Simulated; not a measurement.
# Lu2Ni4, PBE: a self-consistent calculation at fixed positions

Program: an electronic-structure code (development build), plane waves with its own PAW datasets. The cell is strained, with displaced atoms. It was generated, and needn't be a real material.

## Input

Lengths are in Å, energies in eV and positions fractional. Keys for the starting density, mixing and convergence are left out.

```yaml
crystal:
  lattice:
    - [0.085823, 3.566249, 3.427034]
    - [3.720925, -0.058503, 3.57136]
    - [3.669595, 3.659245, -0.007173]
  atoms:
    - { symbol: Lu, position: [0.996821, 0.017865, 0.003707] }
    - { symbol: Lu, position: [0.256437, 0.235647, 0.257185] }
    - { symbol: Ni, position: [0.621932, 0.627139, 0.628207] }
    - { symbol: Ni, position: [0.095664, 0.644768, 0.617724] }
    - { symbol: Ni, position: [0.625224, 0.625835, 0.124533] }
    - { symbol: Ni, position: [0.629097, 0.118796, 0.638169] }
kpoints:
  mp_grid: { grid: [5, 4, 4], shift: [0.0, 0.5, 0.0] }
magnetization:
  spin_polarized: false
scf:
  occupations: { method: fermi_dirac }
  lower_state_search: "off"
hamiltonian:
  pseudopotentials: { kind: paw }
  xc: pbe
basis:
  ecutwfc: 420
```

## Result

- Free energy: -52826.4103 eV per cell, -8804.4017 eV per atom (its zero depends on the PAW datasets)
- Energy extrapolated to zero smearing: -52826.3365 eV per cell
- Valence electrons: 122
- k-points at the start of the run: 40
- Spin: not polarised

Electrons near each atom are the smooth valence density's integral over a sphere (radii in Å: Lu 1.40, Ni 1.38). The spheres may overlap, only waves up to 11 Å⁻¹ are summed, and the values aren't ionic charges.

| Atom | Electrons |
|---|---|
| Lu 1 | 22.98 |
| Lu 2 | 22.97 |
| Ni 3 | 17.72 |
| Ni 4 | 17.74 |
| Ni 5 | 17.71 |
| Ni 6 | 17.74 |

Long-wave Fourier components of the smooth valence density, as its integral over the cell times exp(-iG·r), in electrons:

| h k l | d, Å | Re | Im |
|---|---|---|---|
| 0 1 0 | 4.253 | 2.04 | 1.46 |
| 0 0 1 | 4.170 | -1.98 | 1.92 |
| 1 1 1 | 4.159 | -1.40 | -4.52 |
| 1 0 0 | 4.027 | -0.74 | 4.48 |
| 0 1 1 | 3.650 | -1.12 | -3.39 |
| 1 0 1 | 3.639 | -4.95 | 1.25 |
| 1 1 0 | 3.498 | -1.12 | -2.67 |
| 1 1 2 | 2.591 | 30.8 | -2.36 |
| 0 1 -1 | 2.578 | 30.8 | -2.74 |
| 1 2 1 | 2.576 | 30.6 | -1.65 |
| 1 -1 0 | 2.563 | 31.3 | -2.51 |
| 1 0 -1 | 2.478 | 30.3 | 0.27 |
| 2 1 1 | 2.470 | 30.5 | -6.76 |
| 0 2 1 | 2.219 | 29.4 | 24.2 |

This state isn't known to be the ground state.
